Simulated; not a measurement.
# Tl2Zn4S6, PBE: a self-consistent calculation at fixed positions

Program: an electronic-structure code (development build), plane waves with its own PAW datasets. The cell is a known structure type with other elements put in, at an estimated volume. It was generated, and needn't be a real material.

## Input

Lengths are in Å, energies in eV and positions fractional. Keys for the starting density, mixing and convergence are left out.

```yaml
crystal:
  lattice:
    - [4.681896, 5.543225, 0.0]
    - [4.681896, -5.543225, 0.0]
    - [0.0, 0.0, -5.579307]
  atoms:
    - { symbol: Tl, position: [0.6609, 0.3391, 0.75] }
    - { symbol: Tl, position: [0.3391, 0.6609, 0.25] }
    - { symbol: Zn, position: [0.8518, 0.8518, 0.0] }
    - { symbol: Zn, position: [0.1482, 0.1482, 0.5] }
    - { symbol: Zn, position: [0.1482, 0.1482, 0.0] }
    - { symbol: Zn, position: [0.8518, 0.8518, 0.5] }
    - { symbol: S, position: [0.1212, 0.8788, 0.75] }
    - { symbol: S, position: [0.8788, 0.1212, 0.25] }
    - { symbol: S, position: [0.6018, 0.8364, 0.75] }
    - { symbol: S, position: [0.3982, 0.1636, 0.25] }
    - { symbol: S, position: [0.8364, 0.6018, 0.25] }
    - { symbol: S, position: [0.1636, 0.3982, 0.75] }
kpoints:
  mp_grid: { grid: [3, 3, 3], shift: [0.5, 0.5, 0.5] }
magnetization:
  spin_polarized: false
scf:
  occupations: { method: methfessel_paxton, width: 0.1926 }
  lower_state_search: "off"
hamiltonian:
  pseudopotentials: { kind: paw }
  xc: pbe
basis:
  ecutwfc: 420
```

## Result

- Free energy: -41580.6692 eV per cell, -3465.0558 eV per atom (its zero depends on the PAW datasets)
- Energy extrapolated to zero smearing: -41580.6565 eV per cell
- Valence electrons: 110
- k-points at the start of the run: 8
- Spin: not polarised

Electrons near each atom are the smooth valence density's integral over a sphere (radii in Å: Tl 1.40, Zn 1.40, S 1.32). The spheres may overlap, only waves up to 11 Å⁻¹ are summed, and the values aren't ionic charges.

| Atom | Electrons |
|---|---|
| Tl 1 | 11.06 |
| Tl 2 | 11.06 |
| Zn 3 | 11.60 |
| Zn 4 | 11.60 |
| Zn 5 | 11.60 |
| Zn 6 | 11.60 |
| S 7 | 5.36 |
| S 8 | 5.36 |
| S 9 | 5.24 |
| S 10 | 5.24 |
| S 11 | 5.24 |
| S 12 | 5.24 |

Long-wave Fourier components of the smooth valence density, as its integral over the cell times exp(-iG·r), in electrons:

| h k l | d, Å | Re | Im |
|---|---|---|---|
| 0 1 0 | 7.154 | 18.9 | 0.00 |
| 1 0 0 | 7.154 | 18.9 | 0.00 |
| 1 -1 0 | 5.543 | 35.3 | 0.00 |
| 1 1 0 | 4.682 | 0.13 | 0.00 |
| 0 1 1 | 4.399 | 7.94 | 0.00 |
| 0 1 -1 | 4.399 | -7.94 | 0.00 |
| 1 0 1 | 4.399 | -7.94 | 0.00 |
| 1 0 -1 | 4.399 | 7.94 | 0.00 |
| 1 -1 1 | 3.932 | 8.05 | 0.00 |
| 1 -1 -1 | 3.932 | -8.05 | 0.00 |
| 0 2 0 | 3.577 | -18.4 | 0.00 |
| 2 0 0 | 3.577 | -18.4 | 0.00 |
| 1 -2 0 | 3.438 | 34.3 | 0.00 |
| 2 -1 0 | 3.438 | 34.3 | 0.00 |

This state isn't known to be the ground state.
